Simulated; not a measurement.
# Ta4O4Pd2, PBE +U: a self-consistent calculation at fixed positions

Program: an electronic-structure code (development build), plane waves with its own PAW datasets. The cell is a known structure type with other elements put in, at an estimated volume. It was generated, and needn't be a real material.

## Input

Lengths are in Å, energies in eV and positions fractional. Keys for the starting density, mixing and convergence are left out.

```yaml
crystal:
  lattice:
    - [5.73878058, 0.0, 0.0]
    - [-1.43469564, 2.4849676, 0.0]
    - [-1.43469564, 0.82832287, 7.90528916]
  atoms:
    - { symbol: Ta, position: [0.10685, 0.7863, 0.6411] }
    - { symbol: Ta, position: [0.60685, 0.7863, 0.6411] }
    - { symbol: Ta, position: [0.39315, 0.2137, 0.3589] }
    - { symbol: Ta, position: [0.89315, 0.2137, 0.3589] }
    - { symbol: O, position: [0.1881, 0.6238, 0.1286] }
    - { symbol: O, position: [0.6881, 0.6238, 0.1286] }
    - { symbol: O, position: [0.3119, 0.3762, 0.8714] }
    - { symbol: O, position: [0.8119, 0.3762, 0.8714] }
    - { symbol: Pd, position: [0.0, 0.0, 0.0] }
    - { symbol: Pd, position: [0.5, 0.0, 0.0] }
kpoints:
  mp_grid: { grid: [4, 7, 3], shift: [0.5, 0.5, 0.5] }
magnetization:
  spin_polarized: true
scf:
  occupations: { method: fermi_dirac }
hamiltonian:
  pseudopotentials: { kind: paw }
  xc: pbe
  hubbard:
    projectors: all-electron-ortho-atomic
    sites:
      - { species: Pd, l: d, u_eff: 3.39 }
      - { species: O, l: p, u_eff: 0.0 }
    v: [{ species: [Pd, O], l: [d, p], v: 0.27, r_cut: 2.332 }]
total_charge: 1
basis:
  ecutwfc: 420
```

## Result

- Free energy: -55949.0414 eV per cell, -5594.9041 eV per atom (its zero depends on the PAW datasets)
- Energy extrapolated to zero smearing: -55948.9154 eV per cell
- Valence electrons: 111
- k-points at the start of the run: 42
- Spin: collinear
- Total spin moment of the cell: about 2.7 μB

Electrons near each atom are the smooth valence density's integral over a sphere (radii in Å: Ta 1.40, O 0.95, Pd 1.40). The spheres may overlap, only waves up to 11 Å⁻¹ are summed, and the values aren't ionic charges. The spin moments are the program's own, from other spheres that don't overlap.

| Atom | Electrons | Spin moment, μB |
|---|---|---|
| Ta 1 | 11.39 | 0.06 |
| Ta 2 | 11.39 | 0.06 |
| Ta 3 | 11.39 | 0.06 |
| Ta 4 | 11.39 | 0.06 |
| O 5 | 5.82 | 0.11 |
| O 6 | 5.82 | 0.11 |
| O 7 | 5.82 | 0.11 |
| O 8 | 5.82 | 0.11 |
| Pd 9 | 18.62 | 0.75 |
| Pd 10 | 18.62 | 0.75 |

Long-wave Fourier components of the smooth valence density, as its integral over the cell times exp(-iG·r), in electrons:

| h k l | d, Å | Re | Im |
|---|---|---|---|
| 0 0 1 | 7.905 | 19.8 | 0.00 |
| 0 0 2 | 3.953 | 20.2 | 0.00 |
| 0 0 3 | 2.635 | 28.2 | 0.00 |
| 0 1 0 | 2.471 | 13.3 | 0.00 |
| 2 -1 -1 | 2.471 | 13.3 | 0.00 |
| 2 0 0 | 2.471 | 13.3 | 0.00 |
| 0 1 1 | 2.432 | 1.78 | 0.00 |
| 2 -1 0 | 2.432 | 1.77 | 0.00 |
| 2 0 -1 | 2.432 | 1.78 | 0.00 |
| 0 1 -1 | 2.292 | 14.5 | 0.00 |
| 2 -1 -2 | 2.292 | 14.5 | 0.00 |
| 2 0 1 | 2.292 | 14.5 | 0.00 |
| 0 1 2 | 2.201 | 41.9 | 0.00 |
| 2 -1 1 | 2.201 | 41.9 | 0.00 |

This state isn't known to be the ground state.
